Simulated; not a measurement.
# Na4As4S4, PBE: a self-consistent calculation at fixed positions

Program: an electronic-structure code (development build), plane waves with its own PAW datasets. The cell is a known structure type with other elements put in, then strained and with its atoms displaced. It was generated, and needn't be a real material.

## Input

Lengths are in Å, energies in eV and positions fractional. Keys for the starting density, mixing and convergence are left out.

```yaml
crystal:
  lattice:
    - [16.141312, -0.269841, -0.540147]
    - [-0.060775, 3.523198, -0.09876]
    - [-0.123294, -0.100089, 3.758347]
  atoms:
    - { symbol: Na, position: [0.365706, 0.223278, 0.228676] }
    - { symbol: Na, position: [0.15683, 0.713217, 0.752051] }
    - { symbol: Na, position: [0.853769, 0.248213, 0.239953] }
    - { symbol: Na, position: [0.646671, 0.77986, 0.76989] }
    - { symbol: As, position: [0.497089, 0.263109, 0.76782] }
    - { symbol: As, position: [0.00316, 0.734423, 0.278905] }
    - { symbol: As, position: [0.989963, 0.289871, 0.693166] }
    - { symbol: As, position: [0.497158, 0.749265, 0.209592] }
    - { symbol: S, position: [0.185504, 0.232845, 0.260364] }
    - { symbol: S, position: [0.315997, 0.766992, 0.713727] }
    - { symbol: S, position: [0.68531, 0.260187, 0.229104] }
    - { symbol: S, position: [0.810473, 0.740341, 0.737094] }
kpoints:
  mp_grid: { grid: [2, 5, 5], shift: [0.5, 0.5, 0.0] }
magnetization:
  spin_polarized: false
scf:
  occupations: { method: fermi_dirac }
  lower_state_search: "off"
hamiltonian:
  pseudopotentials: { kind: paw }
  xc: pbe
basis:
  ecutwfc: 420
```

## Result

- Free energy: -28976.6830 eV per cell, -2414.7236 eV per atom (its zero depends on the PAW datasets)
- Energy extrapolated to zero smearing: -28976.5202 eV per cell
- Valence electrons: 120
- k-points at the start of the run: 25
- Spin: not polarised

Electrons near each atom are the smooth valence density's integral over a sphere (radii in Å: Na 1.40, As 1.40, S 1.32). The spheres may overlap, only waves up to 11 Å⁻¹ are summed, and the values aren't ionic charges.

| Atom | Electrons |
|---|---|
| Na 1 | 8.60 |
| Na 2 | 8.59 |
| Na 3 | 8.59 |
| Na 4 | 8.60 |
| As 5 | 14.14 |
| As 6 | 14.17 |
| As 7 | 14.18 |
| As 8 | 14.15 |
| S 9 | 5.11 |
| S 10 | 5.09 |
| S 11 | 5.10 |
| S 12 | 5.10 |

Long-wave Fourier components of the smooth valence density, as its integral over the cell times exp(-iG·r), in electrons:

| h k l | d, Å | Re | Im |
|---|---|---|---|
| 1 0 0 | 16.107 | -1.19 | 0.27 |
| 2 0 0 | 8.053 | 32.0 | 2.71 |
| 3 0 0 | 5.369 | -1.32 | -0.29 |
| 4 0 0 | 4.027 | 20.7 | 7.41 |
| 0 0 1 | 3.748 | -0.34 | -0.29 |
| 1 0 -1 | 3.706 | -10.7 | 1.96 |
| 1 0 1 | 3.597 | -11.2 | 0.22 |
| 0 1 0 | 3.518 | -3.50 | 0.11 |
| 2 0 -1 | 3.489 | -17.7 | 1.60 |
| 1 -1 0 | 3.463 | -6.67 | 0.32 |
| 1 1 0 | 3.411 | -3.79 | 0.56 |
| 2 0 1 | 3.313 | 14.3 | -2.94 |
| 2 -1 0 | 3.268 | -23.8 | 2.65 |
| 5 0 0 | 3.221 | 4.37 | -0.12 |

This state isn't known to be the ground state.
